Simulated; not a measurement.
# Co6Pd2, r2SCAN: a self-consistent calculation at fixed positions

Program: an electronic-structure code (development build), plane waves with its own PAW datasets. The cell is disordered. It was generated, and needn't be a real material.

## Input

Lengths are in Å, energies in eV and positions fractional. Keys for the starting density, mixing and convergence are left out.

```yaml
crystal:
  lattice:
    - [5.129468, 1.111518, -0.198446]
    - [-0.384598, 5.570111, -0.243303]
    - [-0.211751, 0.370806, 4.222579]
  atoms:
    - { symbol: Co, position: [0.296747, 0.239307, 0.647028] }
    - { symbol: Co, position: [0.049503, 0.253499, 0.125538] }
    - { symbol: Co, position: [0.866406, 0.50248, 0.641545] }
    - { symbol: Co, position: [0.444677, 0.916791, 0.264582] }
    - { symbol: Co, position: [0.615253, 0.502677, 0.116413] }
    - { symbol: Co, position: [0.259198, 0.787466, 0.756378] }
    - { symbol: Pd, position: [0.968026, 0.816338, 0.227435] }
    - { symbol: Pd, position: [0.777557, 0.063961, 0.696303] }
kpoints:
  mp_grid: { grid: [4, 3, 4], shift: [0.5, 0.5, 0.5] }
magnetization:
  spin_polarized: false
scf:
  occupations: { method: gaussian, width: 0.2282 }
  lower_state_search: "off"
hamiltonian:
  pseudopotentials: { kind: paw }
  xc: r2scan
basis:
  ecutwfc: 500
```

## Result

- Free energy: -44751.0678 eV per cell, -5593.8835 eV per atom (its zero depends on the PAW datasets)
- Energy extrapolated to zero smearing: -44750.7359 eV per cell
- Valence electrons: 138
- k-points at the start of the run: 24
- Spin: not polarised

Electrons near each atom are the smooth valence density's integral over a sphere (radii in Å: Co 1.39, Pd 1.40). The spheres may overlap, only waves up to 11 Å⁻¹ are summed, and the values aren't ionic charges.

| Atom | Electrons |
|---|---|
| Co 1 | 16.43 |
| Co 2 | 16.54 |
| Co 3 | 16.50 |
| Co 4 | 16.47 |
| Co 5 | 16.36 |
| Co 6 | 16.45 |
| Pd 7 | 17.40 |
| Pd 8 | 17.32 |

Long-wave Fourier components of the smooth valence density, as its integral over the cell times exp(-iG·r), in electrons:

| h k l | d, Å | Re | Im |
|---|---|---|---|
| 0 1 0 | 5.520 | 7.63 | 0.61 |
| 1 0 0 | 5.182 | 11.4 | 0.08 |
| 0 0 1 | 4.227 | -0.34 | 2.23 |
| 1 1 0 | 4.095 | -2.60 | -19.9 |
| 1 -1 0 | 3.525 | -4.19 | -8.74 |
| 0 1 1 | 3.454 | 4.79 | -1.05 |
| 1 0 -1 | 3.404 | -4.53 | -1.67 |
| 0 1 -1 | 3.266 | -17.0 | 4.78 |
| 1 0 1 | 3.161 | 5.27 | 4.26 |
| 1 1 -1 | 2.966 | 29.1 | -15.3 |
| 1 1 1 | 2.917 | 3.11 | -7.49 |
| 1 -1 -1 | 2.833 | 11.2 | 20.1 |
| 0 2 0 | 2.760 | -4.35 | 14.1 |
| 1 2 0 | 2.602 | -5.34 | 42.3 |

This state isn't known to be the ground state.
